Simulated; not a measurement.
# Cl6TeK2, revPBE: a self-consistent calculation at fixed positions

Program: an electronic-structure code (development build), plane waves with its own PAW datasets. The cell is a known structure type with other elements put in, at an estimated volume. It was generated, and needn't be a real material.

## Input

Lengths are in Å, energies in eV and positions fractional. Keys for the starting density, mixing and convergence are left out.

```yaml
crystal:
  lattice:
    - [0.0, 5.152917, 5.152917]
    - [5.152917, 0.0, 5.152917]
    - [5.152917, 5.152917, 0.0]
  atoms:
    - { symbol: Cl, position: [0.7518, 0.2482, 0.2482] }
    - { symbol: Cl, position: [0.2482, 0.7518, 0.2482] }
    - { symbol: Cl, position: [0.2482, 0.7518, 0.7518] }
    - { symbol: Cl, position: [0.7518, 0.2482, 0.7518] }
    - { symbol: Cl, position: [0.2482, 0.2482, 0.7518] }
    - { symbol: Cl, position: [0.7518, 0.7518, 0.2482] }
    - { symbol: Te, position: [0.0, 0.0, 0.0] }
    - { symbol: K, position: [0.25, 0.25, 0.25] }
    - { symbol: K, position: [0.75, 0.75, 0.75] }
kpoints:
  mp_grid: { grid: [3, 3, 3], shift: [0.0, 0.0, 0.0] }
magnetization:
  spin_polarized: false
scf:
  occupations: { method: fermi_dirac }
  lower_state_search: "off"
hamiltonian:
  pseudopotentials: { kind: paw }
  xc: revpbe
basis:
  ecutwfc: 420
```

## Result

- Free energy: -16572.4662 eV per cell, -1841.3851 eV per atom (its zero depends on the PAW datasets)
- Energy extrapolated to zero smearing: -16572.4662 eV per cell
- Valence electrons: 76
- k-points at the start of the run: 4
- Spin: not polarised

Electrons near each atom are the smooth valence density's integral over a sphere (radii in Å: Cl 1.28, Te 1.40, K 1.40). The spheres may overlap, only waves up to 11 Å⁻¹ are summed, and the values aren't ionic charges.

| Atom | Electrons |
|---|---|
| Cl 1 | 6.20 |
| Cl 2 | 6.20 |
| Cl 3 | 6.20 |
| Cl 4 | 6.20 |
| Cl 5 | 6.20 |
| Cl 6 | 6.20 |
| Te 7 | 13.82 |
| K 8 | 7.78 |
| K 9 | 7.78 |

Long-wave Fourier components of the smooth valence density, as its integral over the cell times exp(-iG·r), in electrons:

| h k l | d, Å | Re | Im |
|---|---|---|---|
| 0 1 0 | 5.950 | 13.8 | 0.00 |
| 1 0 0 | 5.950 | 13.8 | 0.00 |
| 1 1 1 | 5.950 | 13.8 | 0.00 |
| 0 0 1 | 5.950 | 13.8 | 0.00 |
| 0 1 1 | 5.153 | 9.92 | 0.00 |
| 1 0 1 | 5.153 | 9.92 | 0.00 |
| 1 1 0 | 5.153 | 9.92 | 0.00 |
| 1 1 2 | 3.644 | 13.3 | 0.00 |
| 1 -1 0 | 3.644 | 13.3 | 0.00 |
| 0 1 -1 | 3.644 | 13.3 | 0.00 |
| 1 0 -1 | 3.644 | 13.3 | 0.00 |
| 1 2 1 | 3.644 | 13.3 | 0.00 |
| 2 1 1 | 3.644 | 13.3 | 0.00 |
| 0 2 1 | 3.107 | 9.38 | 0.00 |

This state isn't known to be the ground state.
